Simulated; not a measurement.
# VPbO3, LC-ωPBE: a self-consistent calculation at fixed positions

Program: an electronic-structure code (development build), plane waves with its own PAW datasets. The cell is strained, with displaced atoms. It was generated, and needn't be a real material.

## Input

Lengths are in Å, energies in eV and positions fractional. Keys for the starting density, mixing and convergence are left out.

```yaml
crystal:
  lattice:
    - [3.806582, 0.010904, 0.005075]
    - [0.010904, 3.887812, 0.006374]
    - [0.006237, 0.007834, 4.876729]
  atoms:
    - { symbol: V, position: [0.021545, 0.978303, 0.999661] }
    - { symbol: Pb, position: [0.537163, 0.507643, 0.570571] }
    - { symbol: O, position: [0.524381, 0.013467, 0.876653] }
    - { symbol: O, position: [0.961546, 0.506396, 0.895622] }
    - { symbol: O, position: [0.02034, 0.993994, 0.348851] }
kpoints:
  mp_grid: { grid: [3, 3, 3], shift: [0, 0, 0] }
magnetization:
  spin_polarized: false
scf:
  occupations: { method: fermi_dirac, width: 0.0351 }
hamiltonian:
  pseudopotentials: { kind: paw }
  xc: lc_wpbe
basis:
  ecutwfc: 420
```

## Result

The hybrid ran on the mesh above. Its free energy and density were then corrected to a 5×5×4 mesh, by adding the change that a PBE run showed between the two meshes.

- Free energy: -16512.5252 eV per cell, -3302.5050 eV per atom (its zero depends on the PAW datasets)
- Valence electrons: 45
- k-points at the start of the run: 14
- Spin: not polarised

Electrons near each atom are the smooth valence density's integral over a sphere (radii in Å: V 1.40, Pb 1.40, O 0.95). The spheres may overlap, only waves up to 11 Å⁻¹ are summed, and the values aren't ionic charges.

| Atom | Electrons |
|---|---|
| V 1 | 13.11 |
| Pb 2 | 11.82 |
| O 3 | 5.71 |
| O 4 | 5.72 |
| O 5 | 5.68 |

Long-wave Fourier components of the smooth valence density, as its integral over the cell times exp(-iG·r), in electrons:

| h k l | d, Å | Re | Im |
|---|---|---|---|
| 0 0 1 | 4.877 | 6.08 | 7.19 |
| 0 1 0 | 3.888 | 5.15 | 1.71 |
| 1 0 0 | 3.807 | 5.28 | 2.17 |
| 0 1 1 | 3.045 | 12.1 | -5.97 |
| 0 1 -1 | 3.035 | 11.8 | 7.06 |
| 1 0 1 | 3.004 | 10.0 | -8.11 |
| 1 0 -1 | 2.997 | 14.6 | 6.25 |
| 1 1 0 | 2.728 | 9.92 | -2.05 |
| 1 -1 0 | 2.712 | 9.66 | -4.81 |
| 0 0 2 | 2.438 | 10.6 | 6.72 |
| 1 1 1 | 2.385 | -5.67 | -3.92 |
| 1 1 -1 | 2.376 | -6.08 | 7.20 |
| 1 -1 -1 | 2.371 | -6.62 | 4.30 |
| 1 -1 1 | 2.370 | -5.77 | -6.66 |

This state isn't known to be the ground state.
